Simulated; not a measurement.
# Nd2Cr2As2O2, LDA with spin-orbit coupling: a self-consistent calculation at fixed positions

Program: an electronic-structure code (development build), plane waves with its own PAW datasets. The cell matches entry 4336804 of the Crystallography Open Database, at 1.043 times its volume per atom.

## Input

Lengths are in Å, energies in eV and positions fractional. Keys for the starting density, mixing and convergence are left out.

```yaml
crystal:
  lattice:
    - [4.026655, 0.0, 0.0]
    - [0.0, 4.026655, 0.0]
    - [0.0, 0.0, 9.002667]
  atoms:
    - { symbol: Nd, position: [0.25, 0.25, 0.1346] }
    - { symbol: Nd, position: [0.75, 0.75, 0.8654] }
    - { symbol: Cr, position: [0.75, 0.25, 0.5] }
    - { symbol: Cr, position: [0.25, 0.75, 0.5] }
    - { symbol: As, position: [0.25, 0.25, 0.6688] }
    - { symbol: As, position: [0.75, 0.75, 0.3312] }
    - { symbol: O, position: [0.75, 0.25, 0.0] }
    - { symbol: O, position: [0.25, 0.75, 0.0] }
kpoints:
  mp_grid: { grid: [5, 5, 2], shift: [0.0, 0.0, 0.5] }
magnetization:
  noncollinear: true
  spin_orbit: true
scf:
  occupations: { method: fermi_dirac }
hamiltonian:
  pseudopotentials: { kind: paw_fr }
  xc: lda
basis:
  ecutwfc: 420
```

## Result

- Free energy: -31611.7962 eV per cell, -3951.4745 eV per atom (its zero depends on the PAW datasets)
- Energy extrapolated to zero smearing: -31611.2951 eV per cell
- Valence electrons: 98
- k-points at the start of the run: 6
- Spin: spinor wavefunctions, with every site's spin moment under 0.01 μB

Electrons near each atom are the smooth valence density's integral over a sphere (radii in Å: Nd 1.40, Cr 1.40, As 1.40, O 0.95). The spheres may overlap, only waves up to 11 Å⁻¹ are summed, and the values aren't ionic charges.

| Atom | Electrons |
|---|---|
| Nd 1 | 11.53 |
| Nd 2 | 11.53 |
| Cr 3 | 13.34 |
| Cr 4 | 13.34 |
| As 5 | 14.22 |
| As 6 | 14.22 |
| O 7 | 5.65 |
| O 8 | 5.65 |

Long-wave Fourier components of the smooth valence density, as its integral over the cell times exp(-iG·r), in electrons:

| h k l | d, Å | Re | Im |
|---|---|---|---|
| 0 0 1 | 9.003 | -12.1 | 0.00 |
| 0 0 2 | 4.501 | 18.5 | 0.00 |
| 0 1 1 | 3.676 | 7.59 | 0.00 |
| 0 1 -1 | 3.676 | -7.59 | 0.00 |
| 1 0 1 | 3.676 | 7.59 | 0.00 |
| 1 0 -1 | 3.676 | -7.59 | 0.00 |
| 0 1 2 | 3.001 | -30.1 | 0.00 |
| 0 1 -2 | 3.001 | 30.1 | 0.00 |
| 1 0 2 | 3.001 | -30.1 | 0.00 |
| 1 0 -2 | 3.001 | 30.1 | 0.00 |
| 0 0 3 | 3.001 | -0.33 | 0.00 |
| 1 1 0 | 2.847 | -4.95 | 0.00 |
| 1 -1 0 | 2.847 | 4.95 | 0.00 |
| 1 1 1 | 2.715 | -7.42 | 0.00 |

A later search on this cell and these settings reached a lower state, so the state above isn't the ground state. An open f shell has many self-consistent states, and a run often ends in a higher one.
